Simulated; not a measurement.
# Li2PbSiS4, r2SCAN: a self-consistent calculation at fixed positions

Program: an electronic-structure code (development build), plane waves with its own PAW datasets. The cell is a known structure type with other elements put in, at an estimated volume, with no exact symmetry. It was generated, and needn't be a real material.

## Input

Lengths are in Å, energies in eV and positions fractional. Keys for the starting density, mixing and convergence are left out.

```yaml
crystal:
  lattice:
    - [-3.27189632, 3.26775655, 3.95339177]
    - [3.26660965, -3.25697248, 3.93996336]
    - [3.29891525, 3.28399141, -3.94438073]
  atoms:
    - { symbol: Li, position: [0.753441, 0.25457, 0.489817] }
    - { symbol: Li, position: [0.252453, 0.740152, 0.485199] }
    - { symbol: Pb, position: [0.52066, 0.501179, 0.016675] }
    - { symbol: Si, position: [0.997759, 0.028175, 0.981999] }
    - { symbol: S, position: [0.336036, 0.339905, 0.385824] }
    - { symbol: S, position: [0.655964, 0.016546, 0.977903] }
    - { symbol: S, position: [0.944823, 0.979793, 0.603258] }
    - { symbol: S, position: [0.038299, 0.641203, 0.010431] }
kpoints:
  mp_grid: { grid: [4, 4, 4], shift: [0.0, 0.5, 0.0] }
magnetization:
  spin_polarized: false
scf:
  occupations: { method: fermi_dirac }
  lower_state_search: "off"
hamiltonian:
  pseudopotentials: { kind: paw }
  xc: r2scan
basis:
  ecutwfc: 500
```

## Result

- Free energy: -16601.4608 eV per cell, -2075.1826 eV per atom (its zero depends on the PAW datasets)
- Energy extrapolated to zero smearing: -16601.4608 eV per cell
- Valence electrons: 48
- k-points at the start of the run: 32
- Spin: not polarised

Electrons near each atom are the smooth valence density's integral over a sphere (radii in Å: Li 1.40, Pb 1.40, Si 1.40, S 1.32). The spheres may overlap, only waves up to 11 Å⁻¹ are summed, and the values aren't ionic charges.

| Atom | Electrons |
|---|---|
| Li 1 | 2.75 |
| Li 2 | 2.78 |
| Pb 3 | 11.74 |
| Si 4 | 3.96 |
| S 5 | 5.44 |
| S 6 | 5.50 |
| S 7 | 5.48 |
| S 8 | 5.29 |

Long-wave Fourier components of the smooth valence density, as its integral over the cell times exp(-iG·r), in electrons:

| h k l | d, Å | Re | Im |
|---|---|---|---|
| 1 0 -1 | 5.051 | -3.80 | 0.93 |
| 1 0 0 | 5.048 | -4.34 | 1.73 |
| 0 1 0 | 5.044 | -4.83 | -0.54 |
| 0 1 -1 | 5.035 | -5.83 | -1.35 |
| 0 0 1 | 4.657 | 9.81 | -1.10 |
| 1 -1 0 | 4.619 | 10.1 | 1.09 |
| 1 1 -1 | 3.947 | 0.99 | -0.56 |
| 1 -1 -1 | 3.283 | 4.80 | -0.25 |
| 1 -1 1 | 3.276 | 2.94 | -1.73 |
| 1 1 0 | 3.012 | 10.8 | 7.29 |
| 1 1 -2 | 3.009 | 11.7 | 8.63 |
| 2 0 -1 | 3.005 | 11.9 | -10.2 |
| 0 2 -1 | 2.996 | 11.8 | -8.15 |
| 0 1 1 | 2.759 | -7.25 | 6.08 |

This state isn't known to be the ground state.
